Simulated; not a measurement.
# La2Co2F3Se2, PBE: a self-consistent calculation at fixed positions

Program: an electronic-structure code (development build), plane waves with its own PAW datasets. The cell is a known structure type with other elements put in, then strained and with its atoms displaced. It was generated, and needn't be a real material.

## Input

Lengths are in Å, energies in eV and positions fractional. Keys for the starting density, mixing and convergence are left out.

```yaml
crystal:
  lattice:
    - [-0.020912, 4.124743, -0.00816]
    - [4.10874, -0.020912, 0.002629]
    - [2.037964, 2.070385, -9.363651]
  atoms:
    - { symbol: La, position: [0.676278, 0.736136, 0.624186] }
    - { symbol: La, position: [0.340788, 0.343601, 0.355062] }
    - { symbol: Co, position: [0.000996, 0.505565, 0.002308] }
    - { symbol: Co, position: [0.532452, 0.998424, 0.020982] }
    - { symbol: F, position: [0.279798, 0.74936, 0.504759] }
    - { symbol: F, position: [0.768646, 0.285984, 0.480608] }
    - { symbol: F, position: [0.496601, 0.508207, 0.995016] }
    - { symbol: Se, position: [0.116822, 0.097962, 0.800066] }
    - { symbol: Se, position: [0.972222, 0.890363, 0.205132] }
kpoints:
  mp_grid: { grid: [5, 5, 2], shift: [0.0, 0.0, 0.5] }
magnetization:
  spin_polarized: false
scf:
  occupations: { method: fermi_dirac, width: 0.0314 }
  lower_state_search: "off"
hamiltonian:
  pseudopotentials: { kind: paw }
  xc: pbe
basis:
  ecutwfc: 420
```

## Result

- Free energy: -36120.7287 eV per cell, -4013.4143 eV per atom (its zero depends on the PAW datasets)
- Energy extrapolated to zero smearing: -36120.6957 eV per cell
- Valence electrons: 109
- k-points at the start of the run: 25
- Spin: not polarised

Electrons near each atom are the smooth valence density's integral over a sphere (radii in Å: La 1.40, Co 1.39, F 0.96, Se 1.40). The spheres may overlap, only waves up to 11 Å⁻¹ are summed, and the values aren't ionic charges.

| Atom | Electrons |
|---|---|
| La 1 | 8.26 |
| La 2 | 8.27 |
| Co 3 | 16.34 |
| Co 4 | 16.37 |
| F 5 | 6.78 |
| F 6 | 6.78 |
| F 7 | 6.72 |
| Se 8 | 14.98 |
| Se 9 | 15.06 |

Long-wave Fourier components of the smooth valence density, as its integral over the cell times exp(-iG·r), in electrons:

| h k l | d, Å | Re | Im |
|---|---|---|---|
| 0 0 1 | 9.361 | 22.2 | -3.79 |
| 0 0 2 | 4.680 | 23.7 | -2.26 |
| 1 0 1 | 4.031 | 8.98 | -1.16 |
| 1 0 0 | 4.025 | 10.0 | -3.34 |
| 0 1 0 | 4.014 | 9.09 | 2.80 |
| 0 1 1 | 4.012 | 9.46 | 0.61 |
| 1 0 2 | 3.447 | -8.55 | 9.64 |
| 1 0 -1 | 3.435 | -0.17 | 1.08 |
| 0 1 -1 | 3.434 | -3.26 | -0.99 |
| 0 1 2 | 3.430 | -3.71 | -3.81 |
| 0 0 3 | 3.120 | 9.10 | -4.24 |
| 1 -1 0 | 2.926 | -2.63 | -1.93 |
| 1 1 1 | 2.896 | -1.70 | -0.19 |
| 1 -1 1 | 2.795 | -11.8 | 2.45 |

This state isn't known to be the ground state.
